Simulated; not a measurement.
# Cl4Bi2Cu2S2, PBE: a self-consistent calculation at fixed positions

Program: an electronic-structure code (development build), plane waves with its own PAW datasets. The cell is a known structure type with other elements put in, at an estimated volume. It was generated, and needn't be a real material.

## Input

Lengths are in Å, energies in eV and positions fractional. Keys for the starting density, mixing and convergence are left out.

```yaml
crystal:
  lattice:
    - [3.913512, 0.0, 0.0]
    - [1.956756, -6.756746, 0.0]
    - [0.0, 0.0, -8.696255]
  atoms:
    - { symbol: Cl, position: [0.34378, 0.31244, 0.43785] }
    - { symbol: Cl, position: [0.65622, 0.68756, 0.93785] }
    - { symbol: Cl, position: [0.65622, 0.68756, 0.56215] }
    - { symbol: Cl, position: [0.34378, 0.31244, 0.06215] }
    - { symbol: Bi, position: [0.29152, 0.41696, 0.75] }
    - { symbol: Bi, position: [0.70848, 0.58304, 0.25] }
    - { symbol: Cu, position: [0.0, 0.0, 0.5] }
    - { symbol: Cu, position: [0.0, 0.0, 0.0] }
    - { symbol: S, position: [0.91903, 0.16194, 0.75] }
    - { symbol: S, position: [0.08097, 0.83806, 0.25] }
kpoints:
  mp_grid: { grid: [5, 3, 2], shift: [0.0, 0.5, 0.5] }
magnetization:
  spin_polarized: false
scf:
  occupations: { method: fermi_dirac, width: 0.0593 }
  lower_state_search: "off"
hamiltonian:
  pseudopotentials: { kind: paw }
  xc: pbe
total_charge: 1
basis:
  ecutwfc: 420
```

## Result

- Free energy: -44177.6862 eV per cell, -4417.7686 eV per atom (its zero depends on the PAW datasets)
- Energy extrapolated to zero smearing: -44177.6465 eV per cell
- Valence electrons: 107
- k-points at the start of the run: 8
- Spin: not polarised

Electrons near each atom are the smooth valence density's integral over a sphere (radii in Å: Cl 1.28, Bi 1.40, Cu 1.40, S 1.32). The spheres may overlap, only waves up to 11 Å⁻¹ are summed, and the values aren't ionic charges.

| Atom | Electrons |
|---|---|
| Cl 1 | 6.14 |
| Cl 2 | 6.14 |
| Cl 3 | 6.14 |
| Cl 4 | 6.14 |
| Bi 5 | 12.55 |
| Bi 6 | 12.55 |
| Cu 7 | 18.03 |
| Cu 8 | 18.03 |
| S 9 | 5.31 |
| S 10 | 5.31 |

Long-wave Fourier components of the smooth valence density, as its integral over the cell times exp(-iG·r), in electrons:

| h k l | d, Å | Re | Im |
|---|---|---|---|
| 0 1 0 | 6.757 | 9.49 | 0.00 |
| 0 1 1 | 5.335 | 11.5 | 0.00 |
| 0 1 -1 | 5.335 | -11.5 | 0.00 |
| 0 0 2 | 4.348 | 18.2 | 0.00 |
| 1 0 0 | 3.759 | 22.8 | 0.00 |
| 1 1 0 | 3.759 | 22.8 | 0.00 |
| 0 1 2 | 3.656 | 39.0 | 0.00 |
| 0 1 -2 | 3.656 | 39.0 | 0.00 |
| 1 0 1 | 3.450 | 8.81 | 0.00 |
| 1 0 -1 | 3.450 | -8.81 | 0.00 |
| 1 1 1 | 3.450 | -8.81 | 0.00 |
| 1 1 -1 | 3.450 | 8.81 | 0.00 |
| 0 2 0 | 3.378 | 24.9 | 0.00 |
| 0 2 1 | 3.149 | -5.16 | 0.00 |

This state isn't known to be the ground state.
